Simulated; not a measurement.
# Li2Yb2O4, PBE: a self-consistent calculation at fixed positions

Program: an electronic-structure code (development build), plane waves with its own PAW datasets. The cell is a known structure type with other elements put in, at an estimated volume. It was generated, and needn't be a real material.

## Input

Lengths are in Å, energies in eV and positions fractional. Keys for the starting density, mixing and convergence are left out.

```yaml
crystal:
  lattice:
    - [0.0, 5.43536529, 0.0]
    - [3.13811347, 0.0, 0.0]
    - [0.0, -1.81178809, 5.220502]
  atoms:
    - { symbol: Li, position: [0.0, 0.5, 0.5], spin: 0.0 }
    - { symbol: Li, position: [0.5, 0.0, 0.5], spin: 0.0 }
    - { symbol: Yb, position: [0.0, 0.0, 0.0], spin: 1.0 }
    - { symbol: Yb, position: [0.5, 0.5, 0.0], spin: 1.0 }
    - { symbol: O, position: [0.2592, 0.0, 0.7776], spin: 0.0 }
    - { symbol: O, position: [0.7592, 0.5, 0.7776], spin: 0.0 }
    - { symbol: O, position: [0.2408, 0.5, 0.2224], spin: 0.0 }
    - { symbol: O, position: [0.7408, 0.0, 0.2224], spin: 0.0 }
kpoints:
  mp_grid: { grid: [4, 6, 4], shift: [0.0, 0.5, 0.5] }
magnetization:
  spin_polarized: true
scf:
  occupations: { method: fermi_dirac }
hamiltonian:
  pseudopotentials: { kind: paw }
  xc: pbe
basis:
  ecutwfc: 420
```

## Result

- Free energy: -30278.4915 eV per cell, -3784.8114 eV per atom (its zero depends on the PAW datasets)
- Energy extrapolated to zero smearing: -30278.3604 eV per cell
- Valence electrons: 78
- k-points at the start of the run: 24
- Spin: collinear
- Total spin moment of the cell: about 2.0 μB

Electrons near each atom are the smooth valence density's integral over a sphere (radii in Å: Li 1.40, Yb 1.40, O 0.95). The spheres may overlap, only waves up to 11 Å⁻¹ are summed, and the values aren't ionic charges. The spin moments are the program's own, from other spheres that don't overlap.

| Atom | Electrons | Spin moment, μB |
|---|---|---|
| Li 1 | 2.77 | 0.00 |
| Li 2 | 2.77 | 0.00 |
| Yb 3 | 22.67 | 0.82 |
| Yb 4 | 22.67 | 0.82 |
| O 5 | 5.75 | 0.08 |
| O 6 | 5.75 | 0.08 |
| O 7 | 5.75 | 0.08 |
| O 8 | 5.75 | 0.08 |

Long-wave Fourier components of the smooth valence density, as its integral over the cell times exp(-iG·r), in electrons:

| h k l | d, Å | Re | Im |
|---|---|---|---|
| 0 0 1 | 5.221 | 40.3 | 0.00 |
| 1 1 0 | 2.678 | 25.9 | 0.00 |
| 1 -1 0 | 2.678 | 25.9 | 0.00 |
| 2 0 -1 | 2.678 | 25.9 | 0.00 |
| 0 0 2 | 2.610 | 17.9 | 0.00 |
| 1 1 -1 | 2.567 | 16.8 | 0.00 |
| 1 -1 -1 | 2.567 | 16.8 | 0.00 |
| 2 0 0 | 2.567 | 16.8 | 0.00 |
| 1 1 1 | 2.233 | 43.2 | 0.00 |
| 1 -1 1 | 2.233 | 43.2 | 0.00 |
| 2 0 -2 | 2.233 | 43.2 | 0.00 |
| 1 1 -2 | 2.053 | 17.6 | 0.00 |
| 1 -1 -2 | 2.053 | 17.6 | 0.00 |
| 2 0 1 | 2.053 | 17.6 | 0.00 |

This state isn't known to be the ground state.
